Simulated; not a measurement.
# Ag4B2Sm4, PBE: a self-consistent calculation at fixed positions

Program: an electronic-structure code (development build), plane waves with its own PAW datasets. The system is an isolated atom, molecule or cluster in a periodic box.

## Input

Lengths are in Å, energies in eV and positions fractional. Keys for the starting density, mixing and convergence are left out.

```yaml
crystal:
  lattice:
    - [14.893496, 0.0, 0.0]
    - [0.0, 14.893496, 0.0]
    - [0.0, 0.0, 14.893496]
  atoms:
    - { symbol: Ag, position: [0.5, 0.367237419, 0.41285119] }
    - { symbol: Ag, position: [0.367237419, 0.5, 0.41285119] }
    - { symbol: B, position: [0.5, 0.5, 0.666127419] }
    - { symbol: B, position: [0.5, 0.5, 0.5] }
    - { symbol: Sm, position: [0.367237419, 0.367237419, 0.58306371] }
    - { symbol: Ag, position: [0.5, 0.632762581, 0.41285119] }
    - { symbol: Ag, position: [0.632762581, 0.5, 0.41285119] }
    - { symbol: Sm, position: [0.632762581, 0.367237419, 0.58306371] }
    - { symbol: Sm, position: [0.367237419, 0.632762581, 0.58306371] }
    - { symbol: Sm, position: [0.632762581, 0.632762581, 0.58306371] }
kpoints:
  mp_grid: { grid: [1, 1, 1], shift: [0.0, 0.0, 0.0] }
magnetization:
  spin_polarized: false
scf:
  occupations: { method: fermi_dirac }
  lower_state_search: "off"
hamiltonian:
  pseudopotentials: { kind: paw }
  xc: pbe
basis:
  ecutwfc: 420
```

## Result

- Free energy: -63621.3113 eV per cell, -6362.1311 eV per atom (its zero depends on the PAW datasets)
- Energy extrapolated to zero smearing: -63619.3841 eV per cell
- Valence electrons: 146
- k-points at the start of the run: 1
- Spin: not polarised

Electrons near each atom are the smooth valence density's integral over a sphere (radii in Å: Ag 1.40, B 1.15, Sm 1.40). The spheres may overlap, only waves up to 11 Å⁻¹ are summed, and the values aren't ionic charges.

| Atom | Electrons |
|---|---|
| Ag 1 | 18.04 |
| Ag 2 | 18.04 |
| B 3 | 2.15 |
| B 4 | 2.40 |
| Sm 5 | 13.64 |
| Ag 6 | 18.04 |
| Ag 7 | 18.04 |
| Sm 8 | 13.64 |
| Sm 9 | 13.64 |
| Sm 10 | 13.64 |

Long-wave Fourier components of the smooth valence density, as its integral over the cell times exp(-iG·r), in electrons:

| h k l | d, Å | Re | Im |
|---|---|---|---|
| 0 0 1 | 14.893 | -122 | -5.92 |
| 0 1 0 | 14.893 | -110 | 0.00 |
| 1 0 0 | 14.893 | -110 | 0.00 |
| 0 1 1 | 10.531 | 91.6 | 9.36 |
| 0 1 -1 | 10.531 | 91.6 | -9.36 |
| 1 0 1 | 10.531 | 91.6 | 9.36 |
| 1 0 -1 | 10.531 | 91.6 | -9.36 |
| 1 1 0 | 10.531 | 82.1 | 0.00 |
| 1 -1 0 | 10.531 | 82.1 | 0.00 |
| 1 1 1 | 8.599 | -68.2 | -9.52 |
| 1 1 -1 | 8.599 | -68.2 | 9.52 |
| 1 -1 1 | 8.599 | -68.2 | -9.52 |
| 1 -1 -1 | 8.599 | -68.2 | 9.52 |
| 0 0 2 | 7.447 | 62.1 | 12.4 |

This state isn't known to be the ground state.
